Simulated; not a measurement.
# Au2Sr2Sb2, r2SCAN with spin-orbit coupling: a self-consistent calculation at fixed positions

Program: an electronic-structure code (development build), plane waves with its own PAW datasets. The cell is strained, with displaced atoms. It was generated, and needn't be a real material.

## Input

Lengths are in Å, energies in eV and positions fractional. Keys for the starting density, mixing and convergence are left out.

```yaml
crystal:
  lattice:
    - [2.230135, 3.790658, -0.0051]
    - [-2.429764, 3.905914, -0.076269]
    - [0.132466, -0.087441, 8.35639]
  atoms:
    - { symbol: Au, position: [0.996082, 0.99765, 0.992619] }
    - { symbol: Au, position: [0.004848, 0.973477, 0.486102] }
    - { symbol: Sr, position: [0.358352, 0.311189, 0.227288] }
    - { symbol: Sr, position: [0.621379, 0.689629, 0.753369] }
    - { symbol: Sb, position: [0.339427, 0.310438, 0.750254] }
    - { symbol: Sb, position: [0.635187, 0.681689, 0.256089] }
kpoints:
  mp_grid: { grid: [5, 5, 2], shift: [0.0, 0.5, 0.5] }
magnetization:
  noncollinear: true
  spin_orbit: true
scf:
  occupations: { method: fermi_dirac, width: 0.1456 }
hamiltonian:
  pseudopotentials: { kind: paw_fr }
  xc: r2scan
basis:
  ecutwfc: 500
```

## Result

- Free energy: -46351.8009 eV per cell, -7725.3002 eV per atom (its zero depends on the PAW datasets)
- Energy extrapolated to zero smearing: -46351.7172 eV per cell
- Valence electrons: 88
- k-points at the start of the run: 25
- Spin: spinor wavefunctions, with every site's spin moment under 0.01 μB

Electrons near each atom are the smooth valence density's integral over a sphere (radii in Å: Au 1.40, Sr 1.40, Sb 1.40). The spheres may overlap, only waves up to 11 Å⁻¹ are summed, and the values aren't ionic charges.

| Atom | Electrons |
|---|---|
| Au 1 | 17.78 |
| Au 2 | 17.73 |
| Sr 3 | 8.46 |
| Sr 4 | 8.46 |
| Sb 5 | 13.39 |
| Sb 6 | 13.39 |

Long-wave Fourier components of the smooth valence density, as the integral over the cell of the density times exp(-iG·r), in electrons:

| h k l | d, Å | Re | Im |
|---|---|---|---|
| 0 0 1 | 8.352 | 0.98 | -0.63 |
| 0 0 2 | 4.176 | -5.88 | 3.25 |
| 0 1 0 | 4.073 | 15.6 | 2.41 |
| 1 0 0 | 3.896 | 7.42 | -1.63 |
| 1 1 0 | 3.844 | 12.3 | 1.05 |
| 0 1 -1 | 3.715 | -8.61 | -3.03 |
| 0 1 1 | 3.608 | 8.63 | -3.09 |
| 1 0 1 | 3.551 | 7.76 | 0.10 |
| 1 1 -1 | 3.519 | 7.25 | 1.42 |
| 1 0 -1 | 3.510 | -8.30 | -0.27 |
| 1 1 1 | 3.466 | -7.46 | -2.12 |
| 0 1 -2 | 2.971 | 35.5 | -1.09 |
| 1 0 2 | 2.871 | 36.8 | 4.21 |
| 0 1 2 | 2.863 | 29.8 | 5.11 |

This state isn't known to be the ground state.
